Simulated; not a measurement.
# Pt2Sn2, a composed functional: a self-consistent calculation at fixed positions

Program: an electronic-structure code (development build), plane waves with its own PAW datasets. The cell is strained, with displaced atoms. It was generated, and needn't be a real material.

## Input

Lengths are in Å, energies in eV and positions fractional. Keys for the starting density, mixing and convergence are left out.

```yaml
crystal:
  lattice:
    - [4.282371, -0.031452, 0.108317]
    - [-2.168423, 3.63649, 0.061826]
    - [0.143682, 0.177654, 5.414576]
  atoms:
    - { symbol: Pt, position: [0.135095, 0.08691, 0.014423] }
    - { symbol: Pt, position: [0.959428, 0.006524, 0.536965] }
    - { symbol: Sn, position: [0.469829, 0.684676, 0.270609] }
    - { symbol: Sn, position: [0.665062, 0.295562, 0.789915] }
kpoints:
  mp_grid: { grid: [5, 5, 4], shift: [0.0, 0.0, 0.0] }
magnetization:
  spin_polarized: false
scf:
  occupations: { method: tetrahedron }
  lower_state_search: "off"
hamiltonian:
  pseudopotentials: { kind: paw }
  xc:
    exchange: { pbe: { weight: 1.0, kappa: 1.265, mu: 0.2665 } }
    correlation: { pbe: { weight: 1.0, beta: 0.0419 } }
basis:
  ecutwfc: 420
```

## Result

- Free energy: -37425.2035 eV per cell, -9356.3009 eV per atom (its zero depends on the PAW datasets)
- Valence electrons: 64
- k-points at the start of the run: 51
- Spin: not polarised

Electrons near each atom are the smooth valence density's integral over a sphere (radii in Å: Pt 1.40, Sn 1.40). The spheres may overlap, only waves up to 11 Å⁻¹ are summed, and the values aren't ionic charges.

| Atom | Electrons |
|---|---|
| Pt 1 | 17.36 |
| Pt 2 | 17.21 |
| Sn 3 | 12.43 |
| Sn 4 | 12.64 |

Long-wave Fourier components of the smooth valence density, as its integral over the cell times exp(-iG·r), in electrons:

| h k l | d, Å | Re | Im |
|---|---|---|---|
| 0 0 1 | 5.401 | 1.72 | 1.88 |
| 1 -1 0 | 3.710 | 20.1 | 2.29 |
| 1 0 0 | 3.654 | 6.61 | 0.01 |
| 0 1 0 | 3.615 | 17.0 | -7.49 |
| 1 0 1 | 3.142 | -13.3 | -3.50 |
| 0 1 1 | 3.099 | 13.4 | -5.66 |
| 1 -1 1 | 3.075 | 11.4 | -14.9 |
| 1 -1 -1 | 3.041 | -14.1 | -3.29 |
| 1 0 -1 | 2.922 | 6.38 | -14.3 |
| 0 1 -1 | 2.917 | -15.6 | -10.5 |
| 0 0 2 | 2.700 | 4.77 | -0.68 |
| 1 0 2 | 2.257 | 17.8 | -14.8 |
| 0 1 2 | 2.235 | 17.6 | -10.4 |
| 1 -1 2 | 2.196 | 16.9 | -8.03 |

This state isn't known to be the ground state.
